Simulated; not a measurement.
# Bi4I4S4, PBE: a self-consistent calculation at fixed positions

Program: an electronic-structure code (development build), plane waves with its own PAW datasets. The cell matches entry 1535800 of the Crystallography Open Database, at 1.000 times its volume per atom.

## Input

Lengths are in Å, energies in eV and positions fractional. Keys for the starting density, mixing and convergence are left out.

```yaml
crystal:
  lattice:
    - [8.460719, 0.0, 0.0]
    - [0.0, 10.150863, 0.0]
    - [0.0, 0.0, 4.140352]
  atoms:
    - { symbol: Bi, position: [0.13, 0.127, 0.25] }
    - { symbol: Bi, position: [0.87, 0.873, 0.75] }
    - { symbol: Bi, position: [0.63, 0.373, 0.25] }
    - { symbol: Bi, position: [0.37, 0.627, 0.75] }
    - { symbol: I, position: [0.48, 0.82, 0.25] }
    - { symbol: I, position: [0.52, 0.18, 0.75] }
    - { symbol: I, position: [0.98, 0.68, 0.25] }
    - { symbol: I, position: [0.02, 0.32, 0.75] }
    - { symbol: S, position: [0.825, 0.04, 0.25] }
    - { symbol: S, position: [0.175, 0.96, 0.75] }
    - { symbol: S, position: [0.325, 0.46, 0.25] }
    - { symbol: S, position: [0.675, 0.54, 0.75] }
kpoints:
  mp_grid: { grid: [2, 2, 4], shift: [0.5, 0.0, 0.0] }
magnetization:
  spin_polarized: false
scf:
  occupations: { method: fermi_dirac }
  lower_state_search: "off"
hamiltonian:
  pseudopotentials: { kind: paw }
  xc: pbe
basis:
  ecutwfc: 420
```

## Result

- Free energy: -83249.5508 eV per cell, -6937.4626 eV per atom (its zero depends on the PAW datasets)
- Energy extrapolated to zero smearing: -83249.5505 eV per cell
- Valence electrons: 152
- k-points at the start of the run: 6
- Spin: not polarised

Electrons near each atom are the smooth valence density's integral over a sphere (radii in Å: Bi 1.40, I 1.40, S 1.32). The spheres may overlap, only waves up to 11 Å⁻¹ are summed, and the values aren't ionic charges.

| Atom | Electrons |
|---|---|
| Bi 1 | 12.69 |
| Bi 2 | 12.69 |
| Bi 3 | 12.69 |
| Bi 4 | 12.69 |
| I 5 | 15.12 |
| I 6 | 15.12 |
| I 7 | 15.12 |
| I 8 | 15.12 |
| S 9 | 5.26 |
| S 10 | 5.26 |
| S 11 | 5.26 |
| S 12 | 5.26 |

Long-wave Fourier components of the smooth valence density, as its integral over the cell times exp(-iG·r), in electrons:

| h k l | d, Å | Re | Im |
|---|---|---|---|
| 1 1 0 | 6.499 | 7.81 | 0.00 |
| 1 -1 0 | 6.499 | 7.81 | 0.00 |
| 0 2 0 | 5.075 | -20.7 | 0.00 |
| 1 2 0 | 4.352 | -18.6 | 0.00 |
| 1 -2 0 | 4.352 | 18.6 | 0.00 |
| 2 0 0 | 4.230 | 37.6 | 0.00 |
| 2 1 0 | 3.905 | -36.2 | 0.00 |
| 2 -1 0 | 3.905 | 36.2 | 0.00 |
| 0 1 1 | 3.834 | 12.5 | 0.00 |
| 0 1 -1 | 3.834 | -12.5 | 0.00 |
| 1 1 1 | 3.492 | -9.41 | 0.00 |
| 1 1 -1 | 3.492 | 9.41 | 0.00 |
| 1 -1 1 | 3.492 | -9.41 | 0.00 |
| 1 -1 -1 | 3.492 | 9.41 | 0.00 |

This state isn't known to be the ground state.
